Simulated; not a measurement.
# Zn2GaAs2O8, r2SCAN: a self-consistent calculation at fixed positions

Program: an electronic-structure code (development build), plane waves with its own PAW datasets. The cell is a known structure type with other elements put in, then strained and with its atoms displaced. It was generated, and needn't be a real material.

## Input

Lengths are in Å, energies in eV and positions fractional. Keys for the starting density, mixing and convergence are left out.

```yaml
crystal:
  lattice:
    - [5.272463, -0.000701, -0.018425]
    - [0.486812, 6.99894, 0.001018]
    - [-2.117221, -1.8295, 4.749932]
  atoms:
    - { symbol: Zn, position: [0.209422, 0.188787, 0.713225] }
    - { symbol: Zn, position: [0.782718, 0.826948, 0.280136] }
    - { symbol: Ga, position: [0.526153, 0.519977, 0.513872] }
    - { symbol: As, position: [0.855825, 0.25177, 0.174089] }
    - { symbol: As, position: [0.116191, 0.715165, 0.827032] }
    - { symbol: O, position: [0.140028, 0.33369, 0.038764] }
    - { symbol: O, position: [0.89575, 0.643469, 0.878491] }
    - { symbol: O, position: [0.901636, 0.144644, 0.359295] }
    - { symbol: O, position: [0.053303, 0.860857, 0.650095] }
    - { symbol: O, position: [0.614581, 0.166264, 0.793164] }
    - { symbol: O, position: [0.340541, 0.860936, 0.160809] }
    - { symbol: O, position: [0.7611, 0.510344, 0.271915] }
    - { symbol: O, position: [0.290826, 0.496097, 0.699619] }
kpoints:
  mp_grid: { grid: [4, 3, 4], shift: [0.0, 0.5, 0.5] }
magnetization:
  spin_polarized: false
scf:
  occupations: { method: fermi_dirac }
  lower_state_search: "off"
hamiltonian:
  pseudopotentials: { kind: paw }
  xc: r2scan
basis:
  ecutwfc: 500
```

## Result

- Free energy: -24708.8700 eV per cell, -1900.6823 eV per atom (its zero depends on the PAW datasets)
- Energy extrapolated to zero smearing: -24708.8306 eV per cell
- Valence electrons: 115
- k-points at the start of the run: 24
- Spin: not polarised

Electrons near each atom are the smooth valence density's integral over a sphere (radii in Å: Zn 1.40, Ga 1.40, As 1.40, O 0.95). The spheres may overlap, only waves up to 11 Å⁻¹ are summed, and the values aren't ionic charges.

| Atom | Electrons |
|---|---|
| Zn 1 | 11.66 |
| Zn 2 | 11.15 |
| Ga 3 | 11.91 |
| As 4 | 16.59 |
| As 5 | 17.92 |
| O 6 | 5.56 |
| O 7 | 6.16 |
| O 8 | 6.30 |
| O 9 | 5.95 |
| O 10 | 5.61 |
| O 11 | 5.72 |
| O 12 | 5.71 |
| O 13 | 5.75 |

Long-wave Fourier components of the smooth valence density, as its integral over the cell times exp(-iG·r), in electrons:

| h k l | d, Å | Re | Im |
|---|---|---|---|
| 0 1 0 | 6.531 | -9.63 | -0.27 |
| 1 0 0 | 4.846 | 19.8 | 2.81 |
| 0 0 1 | 4.743 | 1.00 | 3.93 |
| 0 1 -1 | 4.731 | 9.06 | 4.12 |
| 1 0 -1 | 4.336 | -21.7 | -4.56 |
| 1 1 -1 | 4.134 | 13.6 | 5.00 |
| 1 -1 0 | 4.050 | 5.42 | -1.31 |
| 1 1 0 | 3.750 | 11.1 | 1.78 |
| 0 1 1 | 3.313 | -1.68 | -5.93 |
| 0 2 -1 | 3.300 | -42.1 | 3.91 |
| 0 2 0 | 3.265 | -20.8 | -5.58 |
| 1 -1 -1 | 3.248 | -41.9 | -3.36 |
| 1 2 -1 | 3.006 | 23.3 | -0.90 |
| 1 -1 1 | 2.936 | -5.96 | 1.62 |

This state isn't known to be the ground state.
